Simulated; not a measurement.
# Zn2AgAu, PBE: a self-consistent calculation at fixed positions

Program: an electronic-structure code (development build), plane waves with its own PAW datasets. The cell matches entry 2310025 of the Crystallography Open Database, at 0.980 times its volume per atom.

## Input

Lengths are in Å, energies in eV and positions fractional. Keys for the starting density, mixing and convergence are left out.

```yaml
crystal:
  lattice:
    - [0.0, 3.127002, 3.127002]
    - [3.127002, 0.0, 3.127002]
    - [3.127002, 3.127002, 0.0]
  atoms:
    - { symbol: Zn, position: [0.25, 0.25, 0.25] }
    - { symbol: Zn, position: [0.75, 0.75, 0.75] }
    - { symbol: Ag, position: [0.0, 0.0, 0.0] }
    - { symbol: Au, position: [0.5, 0.5, 0.5] }
kpoints:
  mp_grid: { grid: [5, 5, 5], shift: [0.0, 0.0, 0.0] }
magnetization:
  spin_polarized: false
scf:
  occupations: { method: fermi_dirac, width: 0.0217 }
  lower_state_search: "off"
hamiltonian:
  pseudopotentials: { kind: paw }
  xc: pbe
basis:
  ecutwfc: 420
```

## Result

- Free energy: -27378.4956 eV per cell, -6844.6239 eV per atom (its zero depends on the PAW datasets)
- Energy extrapolated to zero smearing: -27378.4927 eV per cell
- Valence electrons: 62
- k-points at the start of the run: 10
- Spin: not polarised

Electrons near each atom are the smooth valence density's integral over a sphere (radii in Å: Zn 1.40, Ag 1.40, Au 1.40). The spheres may overlap, only waves up to 11 Å⁻¹ are summed, and the values aren't ionic charges.

| Atom | Electrons |
|---|---|
| Zn 1 | 11.37 |
| Zn 2 | 11.37 |
| Ag 3 | 18.10 |
| Au 4 | 17.86 |

Long-wave Fourier components of the smooth valence density, as its integral over the cell times exp(-iG·r), in electrons:

| h k l | d, Å | Re | Im |
|---|---|---|---|
| 0 1 0 | 3.611 | 0.70 | 0.00 |
| 1 0 0 | 3.611 | 0.70 | 0.00 |
| 0 0 1 | 3.611 | 0.70 | 0.00 |
| 1 1 1 | 3.611 | 0.70 | 0.00 |
| 1 1 0 | 3.127 | 7.89 | 0.00 |
| 0 1 1 | 3.127 | 7.89 | 0.00 |
| 1 0 1 | 3.127 | 7.89 | 0.00 |
| 1 -1 0 | 2.211 | 31.4 | 0.00 |
| 1 2 1 | 2.211 | 31.4 | 0.00 |
| 2 1 1 | 2.211 | 31.4 | 0.00 |
| 0 1 -1 | 2.211 | 31.4 | 0.00 |
| 1 0 -1 | 2.211 | 31.4 | 0.00 |
| 1 1 2 | 2.211 | 31.4 | 0.00 |
| 1 2 0 | 1.886 | 1.35 | 0.00 |

This state isn't known to be the ground state.
